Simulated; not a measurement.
# Sr2Cr2S4, LDA with spin-orbit coupling: a self-consistent calculation at fixed positions

Program: an electronic-structure code (development build), plane waves with its own PAW datasets. The cell is a known structure type with other elements put in, at an estimated volume. It was generated, and needn't be a real material.

## Input

Lengths are in Å, energies in eV and positions fractional. Keys for the starting density, mixing and convergence are left out.

```yaml
crystal:
  lattice:
    - [3.1522516, 3.17735762, 0.0]
    - [3.1522516, -3.17735762, 0.0]
    - [0.0, 0.0, -8.75072614]
  atoms:
    - { symbol: Sr, position: [0.25, 0.75, 0.8019] }
    - { symbol: Sr, position: [0.75, 0.25, 0.1981] }
    - { symbol: Cr, position: [0.25, 0.75, 0.4068], spin: 3, spin_axis: [0.0, 0.0, -1.0] }
    - { symbol: Cr, position: [0.75, 0.25, 0.5932], spin: -3, spin_axis: [0.0, 0.0, -1.0] }
    - { symbol: S, position: [0.25, 0.75, 0.1504] }
    - { symbol: S, position: [0.75, 0.25, 0.8496] }
    - { symbol: S, position: [0.75, 0.75, 0.5] }
    - { symbol: S, position: [0.25, 0.25, 0.5] }
kpoints:
  mp_grid: { grid: [4, 4, 2], shift: [0.0, 0.0, 0.5] }
magnetization:
  noncollinear: true
  spin_orbit: true
scf:
  occupations: { method: fermi_dirac, width: 0.013 }
hamiltonian:
  pseudopotentials: { kind: paw_fr }
  xc: lda
basis:
  ecutwfc: 420
```

## Result

- Free energy: -17023.7689 eV per cell, -2127.9711 eV per atom (its zero depends on the PAW datasets)
- Energy extrapolated to zero smearing: -17023.7689 eV per cell
- Valence electrons: 72
- k-points at the start of the run: 10
- Spin: spinor wavefunctions
- Total spin moment of the cell: about (0.0, 0.0, 0.0) μB

Electrons near each atom are the smooth valence density's integral over a sphere (radii in Å: Sr 1.40, Cr 1.40, S 1.32). The spheres may overlap, only waves up to 11 Å⁻¹ are summed, and the values aren't ionic charges. The spin moments are the program's own, under a smooth weight round each atom that overlaps its neighbours', so an atom can show some of a neighbour's spin and they needn't add up to the total.

| Atom | Electrons | Spin moment (x, y, z), μB |
|---|---|---|
| Sr 1 | 7.98 | 0.00, 0.00, 0.00 |
| Sr 2 | 7.98 | 0.00, 0.00, 0.00 |
| Cr 3 | 13.62 | 0.00, 0.00, -2.72 |
| Cr 4 | 13.62 | 0.00, 0.00, 2.72 |
| S 5 | 5.36 | 0.00, 0.00, -0.12 |
| S 6 | 5.36 | 0.00, 0.00, 0.12 |
| S 7 | 5.53 | 0.00, 0.00, 0.00 |
| S 8 | 5.53 | 0.00, 0.00, 0.00 |

Long-wave Fourier components of the smooth valence density, as its integral over the cell times exp(-iG·r), in electrons:

| h k l | d, Å | Re | Im |
|---|---|---|---|
| 0 0 1 | 8.751 | -20.8 | 0.00 |
| 0 0 2 | 4.375 | 4.07 | 0.00 |
| 0 1 1 | 3.985 | 6.88 | 0.00 |
| 0 1 -1 | 3.985 | -6.88 | 0.00 |
| 1 0 1 | 3.985 | -6.88 | 0.00 |
| 1 0 -1 | 3.985 | 6.88 | 0.00 |
| 1 -1 0 | 3.177 | -29.4 | 0.00 |
| 1 1 0 | 3.152 | 29.2 | 0.00 |
| 0 1 2 | 3.129 | -18.2 | 0.00 |
| 0 1 -2 | 3.129 | 18.2 | 0.00 |
| 1 0 2 | 3.129 | 18.2 | 0.00 |
| 1 0 -2 | 3.129 | -18.2 | 0.00 |
| 1 -1 1 | 2.987 | 4.37 | 0.00 |
| 1 -1 -1 | 2.987 | 4.37 | 0.00 |

This state isn't known to be the ground state.
